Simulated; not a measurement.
# La2, PBEsol: a self-consistent calculation at fixed positions

Program: an electronic-structure code (development build), plane waves with its own PAW datasets. The cell is a known structure type with other elements put in, then strained and with its atoms displaced. It was generated, and needn't be a real material.

## Input

Lengths are in Å, energies in eV and positions fractional. Keys for the starting density, mixing and convergence are left out.

```yaml
crystal:
  lattice:
    - [3.842404, -0.028216, 0.005367]
    - [-1.945638, 3.207029, -0.027394]
    - [0.03891, -0.206848, 25.988992]
  atoms:
    - { symbol: La, position: [0.299933, 0.67524, 0.246123] }
    - { symbol: La, position: [0.694302, 0.361942, 0.746026] }
kpoints:
  mp_grid: { grid: [6, 6, 1], shift: [0.5, 0.0, 0.0] }
magnetization:
  spin_polarized: false
scf:
  occupations: { method: fermi_dirac, width: 0.0696 }
  lower_state_search: "off"
hamiltonian:
  pseudopotentials: { kind: paw }
  xc: pbesol
basis:
  ecutwfc: 420
```

## Result

- Free energy: -12319.4865 eV per cell, -6159.7433 eV per atom (its zero depends on the PAW datasets)
- Energy extrapolated to zero smearing: -12319.4212 eV per cell
- Valence electrons: 22
- k-points at the start of the run: 18
- Spin: not polarised

Electrons near each atom are the smooth valence density's integral over a sphere (radii in Å: La 1.40). The spheres may overlap, only waves up to 11 Å⁻¹ are summed, and the values aren't ionic charges.

| Atom | Electrons |
|---|---|
| La 1 | 8.20 |
| La 2 | 8.20 |

Long-wave Fourier components of the smooth valence density, as its integral over the cell times exp(-iG·r), in electrons:

| h k l | d, Å | Re | Im |
|---|---|---|---|
| 0 0 2 | 12.993 | -20.6 | -1.02 |
| 0 0 4 | 6.497 | 17.2 | 1.70 |
| 0 0 5 | 5.197 | -0.02 | 0.00 |
| 0 0 6 | 4.331 | -13.1 | -1.95 |
| 0 0 7 | 3.712 | 0.02 | 0.00 |
| 1 -1 0 | 3.314 | -5.31 | -0.72 |
| 1 -1 1 | 3.292 | 6.87 | 1.11 |
| 1 -1 -1 | 3.283 | -6.90 | -0.76 |
| 1 0 0 | 3.270 | -2.85 | -0.05 |
| 0 0 8 | 3.248 | 9.23 | 1.85 |
| 1 0 -1 | 3.247 | 8.21 | -0.05 |
| 1 0 1 | 3.243 | -8.18 | -0.35 |
| 1 -1 2 | 3.219 | 5.10 | 0.95 |
| 1 -1 -2 | 3.203 | 5.15 | 0.44 |

This state isn't known to be the ground state.
